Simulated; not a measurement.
# Ga3Ni5, PBE: a self-consistent calculation at fixed positions

Program: an electronic-structure code (development build), plane waves with its own PAW datasets. The cell is strained, with displaced atoms. It was generated, and needn't be a real material.

## Input

Lengths are in Å, energies in eV and positions fractional. Keys for the starting density, mixing and convergence are left out.

```yaml
crystal:
  lattice:
    - [3.788841, 3.350573, -0.028252]
    - [3.771685, -3.331349, -0.02079]
    - [0.024554, 0.004187, -3.801888]
  atoms:
    - { symbol: Ga, position: [0.262616, 0.271472, 0.459944] }
    - { symbol: Ga, position: [0.704996, 0.716451, 0.517891] }
    - { symbol: Ga, position: [0.965458, 0.997713, 0.981906] }
    - { symbol: Ni, position: [0.228091, 0.736246, 0.46947] }
    - { symbol: Ni, position: [0.767945, 0.255623, 0.501643] }
    - { symbol: Ni, position: [0.489406, 0.537277, 0.007736] }
    - { symbol: Ni, position: [0.528931, 0.99681, 0.026622] }
    - { symbol: Ni, position: [0.984911, 0.52876, 0.017127] }
kpoints:
  mp_grid: { grid: [4, 4, 5], shift: [0.0, 0.5, 0.0] }
magnetization:
  spin_polarized: false
scf:
  occupations: { method: fermi_dirac }
  lower_state_search: "off"
hamiltonian:
  pseudopotentials: { kind: paw }
  xc: pbe
basis:
  ecutwfc: 420
```

## Result

- Free energy: -40549.6374 eV per cell, -5068.7047 eV per atom (its zero depends on the PAW datasets)
- Energy extrapolated to zero smearing: -40549.5691 eV per cell
- Valence electrons: 129
- k-points at the start of the run: 40
- Spin: not polarised

Electrons near each atom are the smooth valence density's integral over a sphere (radii in Å: Ga 1.40, Ni 1.38). The spheres may overlap, only waves up to 11 Å⁻¹ are summed, and the values aren't ionic charges.

| Atom | Electrons |
|---|---|
| Ga 1 | 12.31 |
| Ga 2 | 12.61 |
| Ga 3 | 12.49 |
| Ni 4 | 17.94 |
| Ni 5 | 17.91 |
| Ni 6 | 17.95 |
| Ni 7 | 17.95 |
| Ni 8 | 17.96 |

Long-wave Fourier components of the smooth valence density, as its integral over the cell times exp(-iG·r), in electrons:

| h k l | d, Å | Re | Im |
|---|---|---|---|
| 1 0 0 | 5.019 | -5.00 | 5.45 |
| 0 1 0 | 4.994 | -10.1 | 6.95 |
| 0 0 1 | 3.802 | 5.15 | -7.81 |
| 1 1 0 | 3.780 | 5.53 | 2.01 |
| 1 -1 0 | 3.341 | -14.1 | 6.79 |
| 1 0 1 | 3.046 | -10.4 | 6.65 |
| 0 1 1 | 3.035 | 0.58 | 7.41 |
| 1 0 -1 | 3.016 | 1.03 | 2.60 |
| 0 1 -1 | 3.015 | 0.68 | 5.06 |
| 1 1 1 | 2.698 | -12.3 | 7.16 |
| 1 1 -1 | 2.663 | -15.4 | 1.51 |
| 1 -1 1 | 2.512 | 4.38 | 7.78 |
| 2 0 0 | 2.510 | 4.43 | -0.69 |
| 1 -1 -1 | 2.507 | 4.46 | -1.72 |

This state isn't known to be the ground state.
